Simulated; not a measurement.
# O2NaFe, a composed functional: a self-consistent calculation at fixed positions

Program: an electronic-structure code (development build), plane waves with its own PAW datasets. The cell is a known structure type with other elements put in, at an estimated volume. It was generated, and needn't be a real material.

## Input

Lengths are in Å, energies in eV and positions fractional. Keys for the starting density, mixing and convergence are left out.

```yaml
crystal:
  lattice:
    - [2.741353, 0.0, 0.0]
    - [1.370317, 5.23343, 0.0]
    - [1.3692, -0.033489, 3.169166]
  atoms:
    - { symbol: O, position: [0.425, 0.23, 0.92] }
    - { symbol: O, position: [0.575, 0.77, 0.08] }
    - { symbol: Na, position: [0.0, 0.5, 0.5] }
    - { symbol: Fe, position: [0.0, 0.0, 0.0], spin: 4.0 }
kpoints:
  mp_grid: { grid: [4, 2, 3], shift: [0, 0, 0] }
magnetization:
  spin_polarized: true
scf:
  occupations: { method: methfessel_paxton, width: 0.0666 }
hamiltonian:
  pseudopotentials: { kind: paw }
  xc:
    exchange: pbe
    correlation: pbe
    exx: { coeff: 0.375, omega: 0.219 }
basis:
  ecutwfc: 420
```

## Result

The hybrid ran on the mesh above. Its free energy and density were then corrected to a 7×4×6 mesh, by adding the change that a PBE run showed between the two meshes.

- Free energy: -7100.8819 eV per cell, -1775.2205 eV per atom (its zero depends on the PAW datasets)
- Valence electrons: 37
- k-points at the start of the run: 14
- Spin: collinear
- Total spin moment of the cell: about 3.0 μB

Electrons near each atom are the smooth valence density's integral over a sphere (radii in Å: O 0.95, Na 1.40, Fe 1.40). The spheres may overlap, only waves up to 11 Å⁻¹ are summed, and the values aren't ionic charges. The spin moments are the program's own, from other spheres that don't overlap.

| Atom | Electrons | Spin moment, μB |
|---|---|---|
| O 1 | 5.79 | 0.03 |
| O 2 | 5.79 | 0.03 |
| Na 3 | 8.49 | 0.00 |
| Fe 4 | 16.68 | 2.62 |

Long-wave Fourier components of the smooth valence density, as the integral over the cell of the density times exp(-iG·r), in electrons:

| h k l | d, Å | Re | Im |
|---|---|---|---|
| 0 1 0 | 5.233 | 7.36 | 0.00 |
| 0 0 1 | 3.169 | 12.9 | 0.00 |
| 0 1 -1 | 2.724 | 13.8 | 0.00 |
| 0 1 1 | 2.698 | 21.7 | 0.00 |
| 0 2 0 | 2.617 | 8.69 | 0.00 |
| 1 1 0 | 2.449 | -0.56 | 0.00 |
| 1 0 1 | 2.448 | -0.56 | 0.00 |
| 1 0 0 | 2.445 | 9.08 | 0.00 |
| 1 1 1 | 2.444 | 9.08 | 0.00 |
| 1 2 0 | 2.045 | 18.8 | 0.00 |
| 1 -1 1 | 2.045 | 18.8 | 0.00 |
| 1 -1 0 | 2.037 | 5.25 | 0.00 |
| 1 2 1 | 2.036 | 5.25 | 0.00 |
| 0 2 -1 | 2.028 | -2.85 | 0.00 |

This state isn't known to be the ground state. The atoms' spin moments are those before the correction to the finer mesh. A hybrid can settle in a wrong state on a partly filled d or f shell, so these values are doubtful.
